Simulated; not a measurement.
# Mn8Ti4, PBE: a self-consistent calculation at fixed positions

Program: an electronic-structure code (development build), plane waves with its own PAW datasets. The cell is a slab in vacuum. It was generated, and needn't be a real material.

## Input

Lengths are in Å, energies in eV and positions fractional. Keys for the starting density, mixing and convergence are left out.

```yaml
crystal:
  lattice:
    - [4.789427, 0.0, 0.0]
    - [-0.031759, 7.981022, 0.0]
    - [0.0, 0.0, 17.310969]
  atoms:
    - { symbol: Mn, position: [0.135875, 0.255833, 0.142637] }
    - { symbol: Mn, position: [0.145569, 0.766576, 0.235867] }
    - { symbol: Mn, position: [0.891665, 0.26387, 0.024188] }
    - { symbol: Mn, position: [0.661111, 0.766476, 0.236479] }
    - { symbol: Mn, position: [0.644665, 0.259368, 0.146315] }
    - { symbol: Mn, position: [0.389943, 0.741262, 0.103515] }
    - { symbol: Mn, position: [0.361378, 0.001692, 0.185005] }
    - { symbol: Mn, position: [0.398056, 0.487627, 0.182766] }
    - { symbol: Ti, position: [0.366601, 0.419485, 0.022859] }
    - { symbol: Ti, position: [0.864483, 0.934238, 0.110032] }
    - { symbol: Ti, position: [0.379098, 0.075931, 0.016997] }
    - { symbol: Ti, position: [0.868639, 0.563785, 0.102279] }
kpoints:
  mp_grid: { grid: [4, 3, 1], shift: [0.5, 0.0, 0.0] }
magnetization:
  spin_polarized: false
scf:
  occupations: { method: fermi_dirac }
  lower_state_search: "off"
hamiltonian:
  pseudopotentials: { kind: paw }
  xc: pbe
basis:
  ecutwfc: 420
```

## Result

- Free energy: -41175.7544 eV per cell, -3431.3129 eV per atom (its zero depends on the PAW datasets)
- Energy extrapolated to zero smearing: -41175.2975 eV per cell
- Valence electrons: 168
- k-points at the start of the run: 6
- Spin: not polarised

Electrons near each atom are the smooth valence density's integral over a sphere (radii in Å: Mn 1.40, Ti 1.40). The spheres may overlap, only waves up to 11 Å⁻¹ are summed, and the values aren't ionic charges.

| Atom | Electrons |
|---|---|
| Mn 1 | 14.87 |
| Mn 2 | 14.54 |
| Mn 3 | 14.55 |
| Mn 4 | 14.44 |
| Mn 5 | 14.81 |
| Mn 6 | 14.53 |
| Mn 7 | 14.62 |
| Mn 8 | 14.64 |
| Ti 9 | 10.78 |
| Ti 10 | 10.72 |
| Ti 11 | 10.62 |
| Ti 12 | 10.75 |

Long-wave Fourier components of the smooth valence density, as its integral over the cell times exp(-iG·r), in electrons:

| h k l | d, Å | Re | Im |
|---|---|---|---|
| 0 0 1 | 17.311 | 101 | -109 |
| 0 0 2 | 8.655 | -10.0 | -99.0 |
| 0 1 0 | 7.981 | -0.31 | -3.09 |
| 0 1 1 | 7.248 | 12.1 | -22.6 |
| 0 1 -1 | 7.248 | -17.6 | -19.9 |
| 0 1 2 | 5.867 | -12.6 | -33.2 |
| 0 1 -2 | 5.867 | 3.14 | -38.2 |
| 0 0 3 | 5.770 | -39.5 | -21.3 |
| 1 0 0 | 4.789 | -17.2 | -15.7 |
| 0 1 3 | 4.676 | -25.7 | -3.94 |
| 0 1 -3 | 4.676 | 24.0 | -16.1 |
| 1 0 1 | 4.616 | -19.2 | 6.11 |
| 1 0 -1 | 4.616 | 3.50 | -21.4 |
| 0 0 4 | 4.328 | -1.76 | 13.9 |

This state isn't known to be the ground state.
